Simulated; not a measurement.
# Rb2InAgS6, PBE with spin-orbit coupling: a self-consistent calculation at fixed positions

Program: an electronic-structure code (development build), plane waves with its own PAW datasets. The cell is a known structure type with other elements put in, at an estimated volume. It was generated, and needn't be a real material.

## Input

Lengths are in Å, energies in eV and positions fractional. Keys for the starting density, mixing and convergence are left out.

```yaml
crystal:
  lattice:
    - [0.0, 4.938807, 4.938807]
    - [4.938807, 0.0, 4.938807]
    - [4.938807, 4.938807, 0.0]
  atoms:
    - { symbol: Rb, position: [0.25, 0.25, 0.25] }
    - { symbol: Rb, position: [0.75, 0.75, 0.75] }
    - { symbol: In, position: [0.0, 0.0, 0.0] }
    - { symbol: Ag, position: [0.5, 0.5, 0.5] }
    - { symbol: S, position: [0.76021, 0.23979, 0.23979] }
    - { symbol: S, position: [0.23979, 0.76021, 0.23979] }
    - { symbol: S, position: [0.23979, 0.76021, 0.76021] }
    - { symbol: S, position: [0.76021, 0.23979, 0.76021] }
    - { symbol: S, position: [0.23979, 0.23979, 0.76021] }
    - { symbol: S, position: [0.76021, 0.76021, 0.23979] }
kpoints:
  mp_grid: { grid: [3, 3, 3], shift: [0.0, 0.0, 0.0] }
magnetization:
  noncollinear: true
  spin_orbit: true
scf:
  occupations: { method: gaussian, width: 0.0292 }
hamiltonian:
  pseudopotentials: { kind: paw_fr }
  xc: pbe
basis:
  ecutwfc: 420
```

## Result

- Free energy: -25140.0683 eV per cell, -2514.0068 eV per atom (its zero depends on the PAW datasets)
- Energy extrapolated to zero smearing: -25140.0673 eV per cell
- Valence electrons: 86
- k-points at the start of the run: 4
- Spin: spinor wavefunctions, with every site's spin moment under 0.01 μB

Electrons near each atom are the smooth valence density's integral over a sphere (radii in Å: Rb 1.40, In 1.40, Ag 1.40, S 1.32). The spheres may overlap, only waves up to 11 Å⁻¹ are summed, and the values aren't ionic charges.

| Atom | Electrons |
|---|---|
| Rb 1 | 7.47 |
| Rb 2 | 7.47 |
| In 3 | 12.02 |
| Ag 4 | 18.03 |
| S 5 | 5.19 |
| S 6 | 5.19 |
| S 7 | 5.19 |
| S 8 | 5.19 |
| S 9 | 5.19 |
| S 10 | 5.19 |

Long-wave Fourier components of the smooth valence density, as its integral over the cell times exp(-iG·r), in electrons:

| h k l | d, Å | Re | Im |
|---|---|---|---|
| 0 0 1 | 5.703 | -4.01 | 0.00 |
| 0 1 0 | 5.703 | -4.01 | 0.00 |
| 1 0 0 | 5.703 | -4.01 | 0.00 |
| 1 1 1 | 5.703 | -4.01 | 0.00 |
| 0 1 1 | 4.939 | 22.2 | 0.00 |
| 1 0 1 | 4.939 | 22.2 | 0.00 |
| 1 1 0 | 4.939 | 22.2 | 0.00 |
| 0 1 -1 | 3.492 | 25.6 | 0.00 |
| 1 0 -1 | 3.492 | 25.6 | 0.00 |
| 1 1 2 | 3.492 | 25.6 | 0.00 |
| 1 2 1 | 3.492 | 25.6 | 0.00 |
| 1 -1 0 | 3.492 | 25.6 | 0.00 |
| 2 1 1 | 3.492 | 25.6 | 0.00 |
| 0 1 2 | 2.978 | -5.40 | 0.00 |

This state isn't known to be the ground state.
